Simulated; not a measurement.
# N2Ag2O2C2, r2SCAN: a self-consistent calculation at fixed positions

Program: an electronic-structure code (development build), plane waves with its own PAW datasets. The cell is disordered. It was generated, and needn't be a real material.

## Input

Lengths are in Å, energies in eV and positions fractional. Keys for the starting density, mixing and convergence are left out.

```yaml
crystal:
  lattice:
    - [5.203954, 0.548188, 1.032911]
    - [-0.684878, 4.085542, 0.795951]
    - [0.605611, -0.168818, 5.822228]
  atoms:
    - { symbol: "N", position: [0.066215, 0.544541, 0.848537] }
    - { symbol: "N", position: [0.414034, 0.213334, 0.633739] }
    - { symbol: Ag, position: [0.507588, 0.811279, 0.000669] }
    - { symbol: Ag, position: [0.943886, 0.648456, 0.426131] }
    - { symbol: O, position: [0.671898, 0.293604, 0.223038] }
    - { symbol: O, position: [0.267845, 0.177329, 0.326579] }
    - { symbol: C, position: [0.990132, 0.093262, 0.717382] }
    - { symbol: C, position: [0.414511, 0.733842, 0.529885] }
kpoints:
  mp_grid: { grid: [4, 4, 3], shift: [0.5, 0.5, 0.5] }
magnetization:
  spin_polarized: false
scf:
  occupations: { method: fermi_dirac }
  lower_state_search: "off"
hamiltonian:
  pseudopotentials: { kind: paw }
  xc: r2scan
basis:
  ecutwfc: 500
```

## Result

- Free energy: -17589.5223 eV per cell, -2198.6903 eV per atom (its zero depends on the PAW datasets)
- Energy extrapolated to zero smearing: -17589.4395 eV per cell
- Valence electrons: 68
- k-points at the start of the run: 24
- Spin: not polarised

Electrons near each atom are the smooth valence density's integral over a sphere (radii in Å: N 1.02, Ag 1.40, O 0.95, C 1.06). The spheres may overlap, only waves up to 11 Å⁻¹ are summed, and the values aren't ionic charges.

| Atom | Electrons |
|---|---|
| N 1 | 4.17 |
| N 2 | 4.17 |
| Ag 3 | 17.66 |
| Ag 4 | 17.70 |
| O 5 | 5.24 |
| O 6 | 5.26 |
| C 7 | 2.91 |
| C 8 | 2.91 |

Long-wave Fourier components of the smooth valence density, as its integral over the cell times exp(-iG·r), in electrons:

| h k l | d, Å | Re | Im |
|---|---|---|---|
| 0 0 1 | 5.535 | -4.04 | -7.15 |
| 1 0 0 | 5.092 | -3.38 | 0.49 |
| 1 0 1 | 4.465 | -16.9 | 0.34 |
| 0 1 0 | 4.165 | -3.35 | 15.1 |
| 0 1 1 | 3.610 | 8.23 | 7.81 |
| 1 -1 0 | 3.336 | -9.32 | -5.13 |
| 1 0 -1 | 3.292 | -24.1 | 1.42 |
| 1 1 1 | 3.153 | 5.90 | -13.2 |
| 1 1 0 | 3.123 | -17.7 | -3.53 |
| 0 1 -1 | 3.104 | 8.81 | 1.99 |
| 1 -1 1 | 2.949 | -15.0 | 24.2 |
| 1 0 2 | 2.806 | -6.40 | 15.9 |
| 1 -1 -1 | 2.773 | 4.53 | 21.3 |
| 0 0 2 | 2.767 | 11.5 | 9.84 |

This state isn't known to be the ground state.
